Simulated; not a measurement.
# Sc8N8, PBEsol: a self-consistent calculation at fixed positions

Program: an electronic-structure code (development build), plane waves with its own PAW datasets. The cell is a slab in vacuum. It was generated, and needn't be a real material.

## Input

Lengths are in Å, energies in eV and positions fractional. Keys for the starting density, mixing and convergence are left out.

```yaml
crystal:
  lattice:
    - [3.168681, 0.0, 0.0]
    - [1.30803, 5.055085, 0.0]
    - [0.0, 0.0, 20.490039]
  atoms:
    - { symbol: Sc, position: [0.095987, 0.099242, 0.022216] }
    - { symbol: Sc, position: [0.383691, 0.554337, 0.080618] }
    - { symbol: Sc, position: [0.552573, 0.047758, 0.142558] }
    - { symbol: Sc, position: [0.875667, 0.469336, 0.219115] }
    - { symbol: Sc, position: [0.135064, 0.952147, 0.288168] }
    - { symbol: Sc, position: [0.415967, 0.36824, 0.343746] }
    - { symbol: Sc, position: [0.672528, 0.835219, 0.417761] }
    - { symbol: Sc, position: [0.961807, 0.272547, 0.477004] }
    - { symbol: "N", position: [0.706814, 0.870515, 0.048303] }
    - { symbol: "N", position: [0.982777, 0.34213, 0.113498] }
    - { symbol: "N", position: [0.248616, 0.77751, 0.184516] }
    - { symbol: "N", position: [0.557123, 0.165394, 0.244505] }
    - { symbol: "N", position: [0.776275, 0.661895, 0.321544] }
    - { symbol: "N", position: [0.0694, 0.121306, 0.384606] }
    - { symbol: "N", position: [0.390677, 0.545958, 0.443034] }
    - { symbol: "N", position: [0.646845, 0.031466, 0.510765] }
kpoints:
  mp_grid: { grid: [6, 4, 1], shift: [0.0, 0.5, 0.0] }
magnetization:
  spin_polarized: false
scf:
  occupations: { method: cold, width: 0.2789 }
  lower_state_search: "off"
hamiltonian:
  pseudopotentials: { kind: paw }
  xc: pbesol
basis:
  ecutwfc: 420
```

## Result

- Free energy: -19940.8465 eV per cell, -1246.3029 eV per atom (its zero depends on the PAW datasets)
- Energy extrapolated to zero smearing: -19940.8338 eV per cell
- Valence electrons: 128
- k-points at the start of the run: 12
- Spin: not polarised

Electrons near each atom are the smooth valence density's integral over a sphere (radii in Å: Sc 1.40, N 1.02). The spheres may overlap, only waves up to 11 Å⁻¹ are summed, and the values aren't ionic charges.

| Atom | Electrons |
|---|---|
| Sc 1 | 10.07 |
| Sc 2 | 10.15 |
| Sc 3 | 10.23 |
| Sc 4 | 9.93 |
| Sc 5 | 10.24 |
| Sc 6 | 10.21 |
| Sc 7 | 10.22 |
| Sc 8 | 10.31 |
| N 9 | 4.93 |
| N 10 | 5.02 |
| N 11 | 4.80 |
| N 12 | 4.97 |
| N 13 | 4.89 |
| N 14 | 5.00 |
| N 15 | 4.82 |
| N 16 | 4.65 |

Long-wave Fourier components of the smooth valence density, as its integral over the cell times exp(-iG·r), in electrons:

| h k l | d, Å | Re | Im |
|---|---|---|---|
| 0 0 1 | 20.490 | -4.60 | -75.7 |
| 0 0 2 | 10.245 | 8.19 | 0.11 |
| 0 0 3 | 6.830 | -2.00 | -25.6 |
| 0 0 4 | 5.122 | 4.72 | -4.07 |
| 0 1 0 | 5.055 | 8.94 | -10.1 |
| 0 1 1 | 4.908 | -1.15 | 1.92 |
| 0 1 -1 | 4.908 | 4.23 | 3.63 |
| 0 1 2 | 4.533 | 5.55 | -5.21 |
| 0 1 -2 | 4.533 | 7.53 | -4.54 |
| 0 0 5 | 4.098 | -5.57 | -13.8 |
| 0 1 3 | 4.063 | 4.27 | 5.44 |
| 0 1 -3 | 4.063 | 1.92 | 2.35 |
| 0 1 4 | 3.598 | 6.49 | -7.63 |
| 0 1 -4 | 3.598 | 8.18 | -4.09 |

This state isn't known to be the ground state.
